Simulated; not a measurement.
# Sn4F10O2Ge, r2SCAN: a self-consistent calculation at fixed positions

Program: an electronic-structure code (development build), plane waves with its own PAW datasets. The cell is a crystal's, with a point defect. It was generated, and needn't be a real material.

## Input

Lengths are in Å, energies in eV and positions fractional. Keys for the starting density, mixing and convergence are left out.

```yaml
crystal:
  lattice:
    - [4.667731, 3.383527, -0.008362]
    - [4.69158, -3.416412, 0.015714]
    - [-0.869251, -3.369851, -7.647633]
  atoms:
    - { symbol: Sn, position: [0.692321, 0.058421, 0.681919] }
    - { symbol: Sn, position: [0.318462, 0.968886, 0.31842] }
    - { symbol: Sn, position: [0.014148, 0.46788, 0.500622] }
    - { symbol: Sn, position: [0.513389, 0.479606, 0.02546] }
    - { symbol: F, position: [0.783489, 0.26403, 0.549951] }
    - { symbol: F, position: [0.241286, 0.703435, 0.48294] }
    - { symbol: F, position: [0.160658, 0.40262, 0.736715] }
    - { symbol: F, position: [0.851587, 0.610557, 0.268359] }
    - { symbol: F, position: [0.01268, 0.942779, 0.780035] }
    - { symbol: F, position: [0.254706, 0.7225, 0.203764] }
    - { symbol: F, position: [0.914831, 0.164295, 0.212519] }
    - { symbol: F, position: [0.659036, 0.259015, 0.830057] }
    - { symbol: F, position: [0.653674, 0.782458, 0.81294] }
    - { symbol: F, position: [0.34032, 0.229471, 0.128768] }
    - { symbol: O, position: [0.699193, 0.855214, 0.483504] }
    - { symbol: O, position: [0.315332, 0.196996, 0.502672] }
    - { symbol: Ge, position: [0.57029, 0.000984, 0.051934] }
kpoints:
  mp_grid: { grid: [4, 4, 3], shift: [0.0, 0.5, 0.0] }
magnetization:
  spin_polarized: false
scf:
  occupations: { method: fermi_dirac }
  lower_state_search: "off"
hamiltonian:
  pseudopotentials: { kind: paw }
  xc: r2scan
basis:
  ecutwfc: 500
```

## Result

- Free energy: -37688.0297 eV per cell, -2216.9429 eV per atom (its zero depends on the PAW datasets)
- Energy extrapolated to zero smearing: -37687.9749 eV per cell
- Valence electrons: 152
- k-points at the start of the run: 24
- Spin: not polarised

Electrons near each atom are the smooth valence density's integral over a sphere (radii in Å: Sn 1.40, F 0.96, O 0.95, Ge 1.40). The spheres may overlap, only waves up to 11 Å⁻¹ are summed, and the values aren't ionic charges.

| Atom | Electrons |
|---|---|
| Sn 1 | 14.42 |
| Sn 2 | 12.62 |
| Sn 3 | 13.11 |
| Sn 4 | 12.03 |
| F 5 | 6.89 |
| F 6 | 6.75 |
| F 7 | 6.82 |
| F 8 | 6.84 |
| F 9 | 7.02 |
| F 10 | 6.77 |
| F 11 | 6.75 |
| F 12 | 6.84 |
| F 13 | 6.78 |
| F 14 | 6.81 |
| O 15 | 5.70 |
| O 16 | 5.83 |
| Ge 17 | 12.80 |

Long-wave Fourier components of the smooth valence density, as its integral over the cell times exp(-iG·r), in electrons:

| h k l | d, Å | Re | Im |
|---|---|---|---|
| 0 0 1 | 7.659 | -9.00 | -4.18 |
| 0 1 0 | 5.306 | 13.9 | -9.37 |
| 1 0 -1 | 5.258 | -5.79 | 3.39 |
| 0 1 1 | 5.063 | 13.0 | -1.09 |
| 1 0 0 | 5.055 | -13.0 | 6.64 |
| 1 1 0 | 4.649 | -11.0 | 11.0 |
| 1 1 -1 | 4.194 | 33.3 | 1.81 |
| 0 1 -1 | 3.889 | -5.78 | -2.80 |
| 1 0 -2 | 3.854 | -20.7 | -6.29 |
| 0 0 2 | 3.829 | -0.06 | -11.0 |
| 1 1 1 | 3.785 | -9.15 | 8.99 |
| 1 0 1 | 3.623 | -46.5 | 8.31 |
| 0 1 2 | 3.613 | -32.8 | -7.06 |
| 1 -1 -1 | 3.400 | 35.9 | -10.5 |

This state isn't known to be the ground state.
